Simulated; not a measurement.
# O2Sb4Ba4Mn4, r2SCAN: a self-consistent calculation at fixed positions

Program: an electronic-structure code (development build), plane waves with its own PAW datasets. The cell is a slab in vacuum. It was generated, and needn't be a real material.

## Input

Lengths are in Å, energies in eV and positions fractional. Keys for the starting density, mixing and convergence are left out.

```yaml
crystal:
  lattice:
    - [19.711028, 0.0, 0.0]
    - [0.001297, 4.603955, 0.0]
    - [0.0, 0.0, 19.97501777]
  atoms:
    - { symbol: O, position: [0.739868, 0.868096, 0.5607748] }
    - { symbol: O, position: [0.257752, 0.424421, 0.49219356] }
    - { symbol: Sb, position: [0.381407, 0.939197, 0.56178416] }
    - { symbol: Sb, position: [0.880739, 0.408128, 0.49975007] }
    - { symbol: Sb, position: [0.108829, 0.896558, 0.568618] }
    - { symbol: Sb, position: [0.614266, 0.453062, 0.49961044] }
    - { symbol: Ba, position: [0.247598, 0.90041, 0.42553154] }
    - { symbol: Ba, position: [0.745436, 0.87986, 0.4335983] }
    - { symbol: Ba, position: [0.995752, 0.961447, 0.4267964] }
    - { symbol: Ba, position: [0.49144, 0.903488, 0.43578712] }
    - { symbol: Mn, position: [0.650478, 0.950572, 0.57446846] }
    - { symbol: Mn, position: [0.160874, 0.455061, 0.50102162] }
    - { symbol: Mn, position: [0.844375, 0.963596, 0.5634657] }
    - { symbol: Mn, position: [0.352624, 0.442539, 0.50232957] }
kpoints:
  mp_grid: { grid: [1, 4, 1], shift: [0.0, 0.0, 0.0] }
magnetization:
  spin_polarized: false
scf:
  occupations: { method: fermi_dirac }
  lower_state_search: "off"
hamiltonian:
  pseudopotentials: { kind: paw }
  xc: r2scan
efield:
  axis: 3
  dipole_correction: true
basis:
  ecutwfc: 500
```

## Result

- Free energy: -66597.0910 eV per cell, -4756.9351 eV per atom (its zero depends on the PAW datasets)
- Energy extrapolated to zero smearing: -66596.7044 eV per cell
- Valence electrons: 172
- k-points at the start of the run: 3
- Spin: not polarised

Electrons near each atom are the smooth valence density's integral over a sphere (radii in Å: O 0.95, Sb 1.40, Ba 1.40, Mn 1.40). The spheres may overlap, only waves up to 11 Å⁻¹ are summed, and the values aren't ionic charges.

| Atom | Electrons |
|---|---|
| O 1 | 5.62 |
| O 2 | 5.66 |
| Sb 3 | 13.09 |
| Sb 4 | 13.16 |
| Sb 5 | 12.97 |
| Sb 6 | 13.10 |
| Ba 7 | 7.37 |
| Ba 8 | 7.35 |
| Ba 9 | 7.31 |
| Ba 10 | 7.33 |
| Mn 11 | 14.36 |
| Mn 12 | 14.30 |
| Mn 13 | 14.10 |
| Mn 14 | 14.45 |

Long-wave Fourier components of the smooth valence density, as its integral over the cell times exp(-iG·r), in electrons:

| h k l | d, Å | Re | Im |
|---|---|---|---|
| 0 0 1 | 19.975 | -160 | 10.3 |
| 1 0 0 | 19.711 | -1.94 | -0.04 |
| 1 0 1 | 14.030 | -3.10 | 0.17 |
| 1 0 -1 | 14.030 | 7.25 | 1.47 |
| 0 0 2 | 9.988 | 129 | -19.7 |
| 2 0 0 | 9.855 | -25.0 | 1.40 |
| 1 0 2 | 8.909 | 6.75 | -2.21 |
| 1 0 -2 | 8.909 | -11.4 | -3.99 |
| 2 0 1 | 8.838 | 25.6 | -6.26 |
| 2 0 -1 | 8.838 | 22.0 | 2.29 |
| 2 0 2 | 7.015 | -23.1 | 11.2 |
| 2 0 -2 | 7.015 | -17.7 | -4.19 |
| 0 0 3 | 6.658 | -87.0 | 26.5 |
| 3 0 0 | 6.570 | 2.13 | -0.86 |

This state isn't known to be the ground state.
